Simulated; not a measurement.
# N4Ti4I4, PBE: a self-consistent calculation at fixed positions

Program: an electronic-structure code (development build), plane waves with its own PAW datasets. The cell is a slab in vacuum. It was generated, and needn't be a real material.

## Input

Lengths are in Å, energies in eV and positions fractional. Keys for the starting density, mixing and convergence are left out.

```yaml
crystal:
  lattice:
    - [4.064336, 0.0, 0.0]
    - [0.006387, 3.593404, 0.0]
    - [0.0, 0.0, 31.37596226]
  atoms:
    - { symbol: "N", position: [0.048262, 0.987466, 0.34478206] }
    - { symbol: "N", position: [0.072835, 0.016522, 0.63890514] }
    - { symbol: "N", position: [0.511028, 0.518299, 0.3618969] }
    - { symbol: "N", position: [0.563226, 0.492608, 0.65348945] }
    - { symbol: Ti, position: [0.007151, 0.512653, 0.37881434] }
    - { symbol: Ti, position: [0.060923, 0.488634, 0.66787968] }
    - { symbol: Ti, position: [0.51538, 0.98376, 0.33349465] }
    - { symbol: Ti, position: [0.545646, 0.02388, 0.62378834] }
    - { symbol: I, position: [0.048538, 0.043375, 0.44754823] }
    - { symbol: I, position: [0.074933, 0.000454, 0.73357296] }
    - { symbol: I, position: [0.495425, 0.501238, 0.26642704] }
    - { symbol: I, position: [0.559459, 0.499804, 0.55451783] }
kpoints:
  mp_grid: { grid: [5, 5, 1], shift: [0.0, 0.0, 0.0] }
magnetization:
  spin_polarized: false
scf:
  occupations: { method: fermi_dirac }
hamiltonian:
  pseudopotentials: { kind: paw }
  xc: pbe
basis:
  ecutwfc: 420
efield:
  axis: 3
  dipole_correction: true
  amplitude: -0.199
```

## Result

- Free energy: -41599.4474 eV per cell, -3466.6206 eV per atom (its zero depends on the PAW datasets)
- Energy extrapolated to zero smearing: -41599.4373 eV per cell
- Valence electrons: 136
- k-points at the start of the run: 13
- Spin: not polarised

Electrons near each atom are the smooth valence density's integral over a sphere (radii in Å: N 1.02, Ti 1.40, I 1.40). The spheres may overlap, only waves up to 11 Å⁻¹ are summed, and the values aren't ionic charges.

| Atom | Electrons |
|---|---|
| N 1 | 4.91 |
| N 2 | 4.96 |
| N 3 | 4.95 |
| N 4 | 4.94 |
| Ti 5 | 11.17 |
| Ti 6 | 11.44 |
| Ti 7 | 11.55 |
| Ti 8 | 11.40 |
| I 9 | 15.13 |
| I 10 | 15.16 |
| I 11 | 15.14 |
| I 12 | 15.13 |

Long-wave Fourier components of the smooth valence density, as the integral over the cell of the density times exp(-iG·r), in electrons:

| h k l | d, Å | Re | Im |
|---|---|---|---|
| 0 0 1 | 31.376 | -76.5 | 0.41 |
| 0 0 2 | 15.688 | -22.9 | -0.28 |
| 0 0 3 | 10.459 | 48.4 | -0.24 |
| 0 0 4 | 7.844 | -12.9 | 0.61 |
| 0 0 5 | 6.275 | -4.33 | -0.57 |
| 0 0 6 | 5.229 | -4.90 | 0.27 |
| 0 0 7 | 4.482 | -0.09 | -0.07 |
| 1 0 0 | 4.064 | -1.61 | -6.77 |
| 1 0 1 | 4.031 | 3.46 | 18.3 |
| 1 0 -1 | 4.031 | -3.26 | -17.5 |
| 1 0 2 | 3.934 | 5.97 | 19.4 |
| 1 0 -2 | 3.934 | -1.86 | -3.90 |
| 0 0 8 | 3.922 | 9.60 | 0.22 |
| 1 0 3 | 3.788 | -15.0 | -54.9 |

This state isn't known to be the ground state.
